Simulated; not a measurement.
# Rb2O6N2, a composed functional: a self-consistent calculation at fixed positions

Program: an electronic-structure code (development build), plane waves with its own PAW datasets. The cell is strained, with displaced atoms. It was generated, and needn't be a real material.

## Input

Lengths are in Å, energies in eV and positions fractional. Keys for the starting density, mixing and convergence are left out.

```yaml
crystal:
  lattice:
    - [5.781709, 0.002942, -0.003835]
    - [0.00269, 5.282904, -0.008856]
    - [-0.003247, -0.008202, 4.90271]
  atoms:
    - { symbol: Rb, position: [0.020592, 0.492751, 0.594551] }
    - { symbol: Rb, position: [0.494966, 0.008629, 0.388675] }
    - { symbol: O, position: [0.992956, 0.993053, 0.240534] }
    - { symbol: O, position: [0.501938, 0.499565, 0.729039] }
    - { symbol: O, position: [0.193221, 0.002677, 0.8465] }
    - { symbol: O, position: [0.812167, 0.98604, 0.867733] }
    - { symbol: O, position: [0.682869, 0.509321, 0.116763] }
    - { symbol: O, position: [0.305254, 0.486901, 0.117433] }
    - { symbol: "N", position: [0.0054, 0.005916, 0.98886] }
    - { symbol: "N", position: [0.501032, 0.465831, 0.001619] }
kpoints:
  mp_grid: { grid: [2, 2, 3], shift: [0, 0, 0] }
magnetization:
  spin_polarized: false
scf:
  occupations: { method: gaussian, width: 0.0138 }
hamiltonian:
  pseudopotentials: { kind: paw }
  xc: { exchange: pbesol, correlation: pbesol, exx: { coeff: 0.168 } }
basis:
  ecutwfc: 420
```

## Result

The hybrid ran on the mesh above. Its free energy and density were then corrected to a 3×4×4 mesh, by adding the change that a PBEsol run showed between the two meshes.

- Free energy: -10581.8140 eV per cell, -1058.1814 eV per atom (its zero depends on the PAW datasets)
- Valence electrons: 64
- k-points at the start of the run: 8
- Spin: not polarised

Electrons near each atom are the smooth valence density's integral over a sphere (radii in Å: Rb 1.40, O 0.95, N 1.02). The spheres may overlap, only waves up to 11 Å⁻¹ are summed, and the values aren't ionic charges.

| Atom | Electrons |
|---|---|
| Rb 1 | 7.46 |
| Rb 2 | 7.46 |
| O 3 | 6.01 |
| O 4 | 5.81 |
| O 5 | 5.90 |
| O 6 | 5.95 |
| O 7 | 6.05 |
| O 8 | 5.94 |
| N 9 | 6.60 |
| N 10 | 6.52 |

Long-wave Fourier components of the smooth valence density, as the integral over the cell of the density times exp(-iG·r), in electrons:

| h k l | d, Å | Re | Im |
|---|---|---|---|
| 1 0 0 | 5.782 | -0.20 | -1.16 |
| 0 1 0 | 5.283 | 0.09 | -1.22 |
| 0 0 1 | 4.903 | 11.9 | 0.93 |
| 1 1 0 | 3.902 | 12.4 | 1.69 |
| 1 -1 0 | 3.898 | 14.8 | -0.43 |
| 1 0 -1 | 3.742 | -0.62 | -1.09 |
| 1 0 1 | 3.737 | 0.87 | 2.99 |
| 0 1 -1 | 3.600 | 0.36 | 1.28 |
| 0 1 1 | 3.588 | 0.04 | -1.74 |
| 1 1 -1 | 3.058 | 15.2 | -0.29 |
| 1 -1 1 | 3.054 | 17.3 | 0.21 |
| 1 -1 -1 | 3.049 | 17.3 | -1.33 |
| 1 1 1 | 3.048 | 16.6 | 1.53 |
| 2 0 0 | 2.891 | 9.14 | -0.95 |

This state isn't known to be the ground state.
